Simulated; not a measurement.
# FeSnRu2S4, a composed functional: a self-consistent calculation at fixed positions

Program: an electronic-structure code (development build), plane waves with its own PAW datasets. The cell is a known structure type with other elements put in, at an estimated volume. It was generated, and needn't be a real material.

## Input

Lengths are in Å, energies in eV and positions fractional. Keys for the starting density, mixing and convergence are left out.

```yaml
crystal:
  lattice:
    - [0.0, 5.428013, 0.0]
    - [5.428013, 0.0, 0.0]
    - [2.714007, 2.714007, -5.331085]
  atoms:
    - { symbol: Fe, position: [0.0, 0.0, 0.0] }
    - { symbol: Sn, position: [0.5, 0.5, 0.0] }
    - { symbol: Ru, position: [0.25, 0.75, 0.5] }
    - { symbol: Ru, position: [0.75, 0.25, 0.5] }
    - { symbol: S, position: [0.377, 0.377, 0.736] }
    - { symbol: S, position: [0.623, 0.113, 0.264] }
    - { symbol: S, position: [0.887, 0.887, 0.736] }
    - { symbol: S, position: [0.113, 0.623, 0.264] }
kpoints:
  mp_grid: { grid: [2, 2, 2], shift: [0, 0, 0] }
magnetization:
  spin_polarized: false
scf:
  occupations: { method: fermi_dirac }
hamiltonian:
  pseudopotentials: { kind: paw }
  xc:
    exchange: pbe
    correlation: pbe
    exx: { coeff: 0.359, omega: 0.152 }
basis:
  ecutwfc: 420
```

## Result

The hybrid ran on the mesh above. Its free energy and density were then corrected to a 4×4×4 mesh, by adding the change that a PBE run showed between the two meshes.

- Free energy: -25879.2200 eV per cell, -3234.9025 eV per atom (its zero depends on the PAW datasets)
- Valence electrons: 86
- k-points at the start of the run: 4
- Spin: not polarised

Electrons near each atom are the smooth valence density's integral over a sphere (radii in Å: Fe 1.40, Sn 1.40, Ru 1.40, S 1.32). The spheres may overlap, only waves up to 11 Å⁻¹ are summed, and the values aren't ionic charges.

| Atom | Electrons |
|---|---|
| Fe 1 | 15.59 |
| Sn 2 | 12.39 |
| Ru 3 | 15.36 |
| Ru 4 | 15.36 |
| S 5 | 5.64 |
| S 6 | 5.64 |
| S 7 | 5.64 |
| S 8 | 5.64 |

Long-wave Fourier components of the smooth valence density, as its integral over the cell times exp(-iG·r), in electrons:

| h k l | d, Å | Re | Im |
|---|---|---|---|
| 0 0 1 | 5.331 | -3.03 | 0.00 |
| 0 1 1 | 4.837 | 3.38 | 0.00 |
| 1 0 1 | 4.837 | 3.38 | 0.00 |
| 0 1 0 | 4.837 | 3.38 | 0.00 |
| 1 0 0 | 4.837 | 3.38 | 0.00 |
| 1 1 1 | 3.838 | -0.67 | 0.00 |
| 1 -1 0 | 3.838 | -0.67 | 0.00 |
| 1 1 0 | 3.115 | 39.9 | 10.9 |
| 1 1 2 | 3.115 | 39.9 | -10.9 |
| 1 -1 1 | 3.115 | 39.9 | 10.9 |
| 1 -1 -1 | 3.115 | 39.9 | -10.9 |
| 0 1 2 | 2.973 | 3.11 | 0.00 |
| 1 0 2 | 2.973 | 3.11 | 0.00 |
| 0 1 -1 | 2.973 | 3.11 | 0.00 |

This state isn't known to be the ground state.
